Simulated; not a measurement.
# Yb3ZnBi3Ge2, a composed functional +U: a self-consistent calculation at fixed positions

Program: an electronic-structure code (development build), plane waves with its own PAW datasets. The cell is a known structure type with other elements put in, at an estimated volume. It was generated, and needn't be a real material.

## Input

Lengths are in Å, energies in eV and positions fractional. Keys for the starting density, mixing and convergence are left out.

```yaml
crystal:
  lattice:
    - [7.594136, 0.0, 0.0]
    - [-3.797068, 6.576719, 0.0]
    - [0.0, 0.0, 4.589514]
  atoms:
    - { symbol: Yb, position: [0.4197, 0.0, 0.5] }
    - { symbol: Yb, position: [0.5803, 0.5803, 0.5] }
    - { symbol: Yb, position: [0.0, 0.4197, 0.5] }
    - { symbol: Zn, position: [0.0, 0.0, 0.5] }
    - { symbol: Bi, position: [0.7512, 0.0, 0.0] }
    - { symbol: Bi, position: [0.2488, 0.2488, 0.0] }
    - { symbol: Bi, position: [0.0, 0.7512, 0.0] }
    - { symbol: Ge, position: [0.3333, 0.6667, 0.0] }
    - { symbol: Ge, position: [0.6667, 0.3333, 0.0] }
kpoints:
  mp_grid: { grid: [3, 3, 4], shift: [0.0, 0.0, 0.5] }
magnetization:
  spin_polarized: false
scf:
  occupations: { method: fermi_dirac }
hamiltonian:
  pseudopotentials: { kind: paw }
  xc: { exchange: r2scan, correlation: pbesol }
  hubbard: { projectors: atomic, sites: [{ species: Yb, l: f, u_eff: 2.25 }] }
basis:
  ecutwfc: 500
```

## Result

- Free energy: -90679.5313 eV per cell, -10075.5035 eV per atom (its zero depends on the PAW datasets)
- Energy extrapolated to zero smearing: -90679.4817 eV per cell
- Valence electrons: 157
- k-points at the start of the run: 8
- Spin: not polarised

Electrons near each atom are the smooth valence density's integral over a sphere (radii in Å: Yb 1.40, Zn 1.40, Bi 1.40, Ge 1.40). The spheres may overlap, only waves up to 11 Å⁻¹ are summed, and the values aren't ionic charges.

| Atom | Electrons |
|---|---|
| Yb 1 | 22.06 |
| Yb 2 | 22.06 |
| Yb 3 | 22.06 |
| Zn 4 | 11.25 |
| Bi 5 | 12.96 |
| Bi 6 | 12.95 |
| Bi 7 | 12.96 |
| Ge 8 | 12.98 |
| Ge 9 | 12.98 |

Eigenvalues of the Hubbard occupation matrices (for one spin):

- Yb 1 4f: 0.99 0.99 0.99 0.99 0.99 0.99 1.00
- Yb 2 4f: 0.99 0.99 0.99 0.99 0.99 0.99 1.00
- Yb 3 4f: 0.99 0.99 0.99 0.99 0.99 0.99 1.00

Long-wave Fourier components of the smooth valence density, as its integral over the cell times exp(-iG·r), in electrons:

| h k l | d, Å | Re | Im |
|---|---|---|---|
| 0 1 0 | 6.577 | -5.08 | 0.00 |
| 1 0 0 | 6.577 | -5.08 | 0.00 |
| 1 -1 0 | 6.577 | -5.09 | 0.00 |
| 0 0 1 | 4.590 | -13.0 | 0.00 |
| 1 1 0 | 3.797 | -0.74 | -14.1 |
| 1 -2 0 | 3.797 | -0.74 | -14.1 |
| 2 -1 0 | 3.797 | -0.74 | 14.1 |
| 0 1 1 | 3.764 | 3.44 | 0.00 |
| 0 1 -1 | 3.764 | 3.44 | 0.00 |
| 1 0 1 | 3.764 | 3.44 | 0.00 |
| 1 0 -1 | 3.764 | 3.44 | 0.00 |
| 1 -1 1 | 3.764 | 3.43 | 0.00 |
| 1 -1 -1 | 3.764 | 3.43 | 0.00 |
| 0 2 0 | 3.288 | 25.6 | 0.00 |

This state isn't known to be the ground state.
